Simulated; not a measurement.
# ReF6YSr2, r2SCAN: a self-consistent calculation at fixed positions

Program: an electronic-structure code (development build), plane waves with its own PAW datasets. The cell is a known structure type with other elements put in, at an estimated volume. It was generated, and needn't be a real material.

## Input

Lengths are in Å, energies in eV and positions fractional. Keys for the starting density, mixing and convergence are left out.

```yaml
crystal:
  lattice:
    - [0.0, 4.26938096, 4.26938096]
    - [4.26938096, 0.0, 4.26938096]
    - [4.26938096, 4.26938096, 0.0]
  atoms:
    - { symbol: Re, position: [0.0, 0.0, 0.0] }
    - { symbol: F, position: [0.75, 0.25, 0.25] }
    - { symbol: F, position: [0.25, 0.75, 0.25] }
    - { symbol: F, position: [0.25, 0.75, 0.75] }
    - { symbol: F, position: [0.75, 0.25, 0.75] }
    - { symbol: F, position: [0.25, 0.25, 0.75] }
    - { symbol: F, position: [0.75, 0.75, 0.25] }
    - { symbol: "Y", position: [0.5, 0.5, 0.5] }
    - { symbol: Sr, position: [0.25, 0.25, 0.25] }
    - { symbol: Sr, position: [0.75, 0.75, 0.75] }
kpoints:
  mp_grid: { grid: [4, 4, 4], shift: [0.0, 0.0, 0.0] }
magnetization:
  spin_polarized: false
scf:
  occupations: { method: fermi_dirac }
  lower_state_search: "off"
hamiltonian:
  pseudopotentials: { kind: paw }
  xc: r2scan
basis:
  ecutwfc: 500
```

## Result

- Free energy: -26713.8562 eV per cell, -2671.3856 eV per atom (its zero depends on the PAW datasets)
- Energy extrapolated to zero smearing: -26713.8024 eV per cell
- Valence electrons: 88
- k-points at the start of the run: 8
- Spin: not polarised

Electrons near each atom are the smooth valence density's integral over a sphere (radii in Å: Re 1.40, F 0.96, Y 1.40, Sr 1.40). The spheres may overlap, only waves up to 11 Å⁻¹ are summed, and the values aren't ionic charges.

| Atom | Electrons |
|---|---|
| Re 1 | 13.80 |
| F 2 | 6.78 |
| F 3 | 6.78 |
| F 4 | 6.78 |
| F 5 | 6.78 |
| F 6 | 6.78 |
| F 7 | 6.78 |
| Y 8 | 9.29 |
| Sr 9 | 7.98 |
| Sr 10 | 7.98 |

Long-wave Fourier components of the smooth valence density, as its integral over the cell times exp(-iG·r), in electrons:

| h k l | d, Å | Re | Im |
|---|---|---|---|
| 0 0 1 | 4.930 | 4.02 | 0.00 |
| 0 1 0 | 4.930 | 4.02 | 0.00 |
| 1 0 0 | 4.930 | 4.02 | 0.00 |
| 1 1 1 | 4.930 | 4.02 | 0.00 |
| 0 1 1 | 4.269 | 17.9 | 0.00 |
| 1 0 1 | 4.269 | 17.9 | 0.00 |
| 1 1 0 | 4.269 | 17.9 | 0.00 |
| 0 1 -1 | 3.019 | 12.0 | 0.00 |
| 1 0 -1 | 3.019 | 12.0 | 0.00 |
| 1 1 2 | 3.019 | 12.0 | 0.00 |
| 1 2 1 | 3.019 | 12.0 | 0.00 |
| 1 -1 0 | 3.019 | 12.0 | 0.00 |
| 2 1 1 | 3.019 | 12.0 | 0.00 |
| 0 1 2 | 2.575 | 2.54 | 0.00 |

This state isn't known to be the ground state.
